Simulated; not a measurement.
# Cd2Cr4N8, BLYP: a self-consistent calculation at fixed positions

Program: an electronic-structure code (development build), plane waves with its own PAW datasets. The cell is a slab in vacuum. It was generated, and needn't be a real material.

## Input

Lengths are in Å, energies in eV and positions fractional. Keys for the starting density, mixing and convergence are left out.

```yaml
crystal:
  lattice:
    - [6.076744, 0.0, 0.0]
    - [3.05175, -5.426864, 0.0]
    - [0.0, 0.0, 21.14880305]
  atoms:
    - { symbol: Cd, position: [0.161961, 0.155907, 0.49371348] }
    - { symbol: Cd, position: [0.513161, 0.501406, 0.55901448] }
    - { symbol: Cr, position: [0.678759, 0.640365, 0.41034182] }
    - { symbol: Cr, position: [0.832793, 0.838459, 0.5247578] }
    - { symbol: Cr, position: [0.165692, 0.672508, 0.4084325] }
    - { symbol: Cr, position: [0.650126, 0.164741, 0.401914] }
    - { symbol: "N", position: [0.688406, 0.678311, 0.59144246] }
    - { symbol: "N", position: [0.182509, 0.144134, 0.598086] }
    - { symbol: "N", position: [0.148782, 0.673054, 0.59262129] }
    - { symbol: "N", position: [0.982854, 0.522679, 0.46477591] }
    - { symbol: "N", position: [0.502343, 0.496345, 0.4637394] }
    - { symbol: "N", position: [0.982924, 0.982262, 0.46630271] }
    - { symbol: "N", position: [0.684313, 0.142536, 0.59083536] }
    - { symbol: "N", position: [0.536484, 0.99383, 0.46598435] }
kpoints:
  mp_grid: { grid: [4, 4, 1], shift: [0.0, 0.5, 0.0] }
magnetization:
  spin_polarized: false
scf:
  occupations: { method: fermi_dirac }
  lower_state_search: "off"
hamiltonian:
  pseudopotentials: { kind: paw }
  xc: blyp
efield:
  axis: 3
  dipole_correction: true
basis:
  ecutwfc: 420
```

## Result

- Free energy: -33136.9351 eV per cell, -2366.9239 eV per atom (its zero depends on the PAW datasets)
- Energy extrapolated to zero smearing: -33136.5168 eV per cell
- Valence electrons: 136
- k-points at the start of the run: 8
- Spin: not polarised

Electrons near each atom are the smooth valence density's integral over a sphere (radii in Å: Cd 1.40, Cr 1.40, N 1.02). The spheres may overlap, only waves up to 11 Å⁻¹ are summed, and the values aren't ionic charges.

| Atom | Electrons |
|---|---|
| Cd 1 | 19.22 |
| Cd 2 | 19.29 |
| Cr 3 | 13.26 |
| Cr 4 | 13.61 |
| Cr 5 | 13.15 |
| Cr 6 | 13.06 |
| N 7 | 4.41 |
| N 8 | 4.16 |
| N 9 | 4.35 |
| N 10 | 4.76 |
| N 11 | 4.72 |
| N 12 | 4.81 |
| N 13 | 4.36 |
| N 14 | 4.75 |

Long-wave Fourier components of the smooth valence density, as its integral over the cell times exp(-iG·r), in electrons:

| h k l | d, Å | Re | Im |
|---|---|---|---|
| 0 0 1 | 21.149 | -122 | -7.59 |
| 0 0 2 | 10.574 | 86.7 | 11.7 |
| 0 0 3 | 7.050 | -42.0 | -10.9 |
| 0 1 0 | 5.427 | -6.92 | 7.78 |
| 1 1 0 | 5.308 | 9.27 | 6.30 |
| 1 0 0 | 5.297 | -7.21 | 9.91 |
| 0 0 4 | 5.287 | 2.66 | 5.81 |
| 0 1 1 | 5.257 | 7.48 | -7.23 |
| 0 1 -1 | 5.257 | 2.72 | -5.20 |
| 1 1 1 | 5.148 | -2.69 | -2.74 |
| 1 1 -1 | 5.148 | -11.8 | -5.65 |
| 1 0 1 | 5.138 | 8.53 | -9.25 |
| 1 0 -1 | 5.138 | 1.87 | -6.38 |
| 0 1 2 | 4.828 | -3.65 | 4.46 |

This state isn't known to be the ground state.
